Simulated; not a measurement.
# Ir12Sn10Se4, a composed functional: a self-consistent calculation at fixed positions

Program: an electronic-structure code (development build), plane waves with its own PAW datasets. The cell is disordered. It was generated, and needn't be a real material.

## Input

Lengths are in Å, energies in eV and positions fractional. Keys for the starting density, mixing and convergence are left out.

```yaml
crystal:
  lattice:
    - [9.344378, -1.651577, 0.59509]
    - [0.785758, 7.819092, -0.128668]
    - [0.71068, 0.868016, 7.130081]
  atoms:
    - { symbol: Ir, position: [0.107345, 0.504378, 0.603971] }
    - { symbol: Ir, position: [0.2841, 0.453515, 0.122706] }
    - { symbol: Ir, position: [0.444146, 0.764988, 0.138804] }
    - { symbol: Ir, position: [0.657233, 0.777322, 0.366284] }
    - { symbol: Ir, position: [0.524559, 0.741163, 0.758322] }
    - { symbol: Ir, position: [0.351976, 0.958265, 0.573053] }
    - { symbol: Ir, position: [0.159982, 0.765827, 0.301806] }
    - { symbol: Ir, position: [0.961431, 0.794148, 0.999727] }
    - { symbol: Ir, position: [0.982952, 0.186022, 0.542726] }
    - { symbol: Ir, position: [0.4691, 0.065004, 0.88687] }
    - { symbol: Ir, position: [0.432674, 0.326368, 0.396009] }
    - { symbol: Ir, position: [0.708982, 0.432718, 0.233352] }
    - { symbol: Sn, position: [0.99901, 0.48511, 0.212016] }
    - { symbol: Sn, position: [0.83542, 0.56471, 0.532407] }
    - { symbol: Sn, position: [0.226303, 0.699174, 0.852795] }
    - { symbol: Sn, position: [0.21532, 0.116956, 0.290357] }
    - { symbol: Sn, position: [0.75448, 0.275127, 0.788424] }
    - { symbol: Sn, position: [0.28477, 0.281029, 0.751714] }
    - { symbol: Sn, position: [0.0484, 0.208941, 0.012164] }
    - { symbol: Sn, position: [0.801932, 0.884245, 0.648879] }
    - { symbol: Sn, position: [0.713956, 0.959622, 0.008665] }
    - { symbol: Sn, position: [0.623893, 0.116281, 0.524929] }
    - { symbol: Se, position: [0.074865, 0.877225, 0.633456] }
    - { symbol: Se, position: [0.378974, 0.633624, 0.499152] }
    - { symbol: Se, position: [0.840693, 0.083023, 0.275135] }
    - { symbol: Se, position: [0.512174, 0.407062, 0.88616] }
kpoints:
  mp_grid: { grid: [2, 3, 3], shift: [0.5, 0.5, 0.0] }
magnetization:
  spin_polarized: false
scf:
  occupations: { method: fermi_dirac }
  lower_state_search: "off"
hamiltonian:
  pseudopotentials: { kind: paw }
  xc: { exchange: r2scan, correlation: pbe }
basis:
  ecutwfc: 500
```

## Result

- Free energy: -225635.7691 eV per cell, -8678.2988 eV per atom (its zero depends on the PAW datasets)
- Energy extrapolated to zero smearing: -225635.4275 eV per cell
- Valence electrons: 408
- k-points at the start of the run: 9
- Spin: not polarised

Electrons near each atom are the smooth valence density's integral over a sphere (radii in Å: Ir 1.40, Sn 1.40, Se 1.40). The spheres may overlap, only waves up to 11 Å⁻¹ are summed, and the values aren't ionic charges.

| Atom | Electrons |
|---|---|
| Ir 1 | 15.90 |
| Ir 2 | 15.94 |
| Ir 3 | 15.77 |
| Ir 4 | 15.85 |
| Ir 5 | 15.92 |
| Ir 6 | 15.94 |
| Ir 7 | 15.79 |
| Ir 8 | 15.76 |
| Ir 9 | 15.94 |
| Ir 10 | 15.91 |
| Ir 11 | 15.90 |
| Ir 12 | 15.66 |
| Sn 13 | 12.38 |
| Sn 14 | 12.35 |
| Sn 15 | 12.33 |
| Sn 16 | 12.32 |
| Sn 17 | 12.38 |
| Sn 18 | 12.34 |
| Sn 19 | 12.33 |
| Sn 20 | 12.50 |
| Sn 21 | 12.42 |
| Sn 22 | 12.44 |
| Se 23 | 15.24 |
| Se 24 | 15.15 |
| Se 25 | 15.24 |
| Se 26 | 15.14 |

Long-wave Fourier components of the smooth valence density, as its integral over the cell times exp(-iG·r), in electrons:

| h k l | d, Å | Re | Im |
|---|---|---|---|
| 1 0 0 | 9.377 | -12.5 | -17.4 |
| 0 1 0 | 7.775 | 4.91 | 15.4 |
| 0 0 1 | 7.093 | -30.1 | 1.59 |
| 1 -1 0 | 6.278 | -5.84 | 28.0 |
| 1 0 1 | 6.107 | -2.71 | -12.7 |
| 1 1 0 | 5.730 | 13.1 | 17.8 |
| 0 1 1 | 5.601 | -5.45 | 13.8 |
| 1 0 -1 | 5.293 | -14.6 | 14.5 |
| 0 1 -1 | 4.941 | -3.39 | -22.1 |
| 1 1 1 | 4.918 | -11.4 | 11.9 |
| 1 -1 -1 | 4.706 | -1.28 | 13.8 |
| 1 -1 1 | 4.696 | 13.5 | -1.99 |
| 2 0 0 | 4.688 | 5.65 | 7.56 |
| 2 0 1 | 4.207 | 14.9 | 18.3 |

This state isn't known to be the ground state.
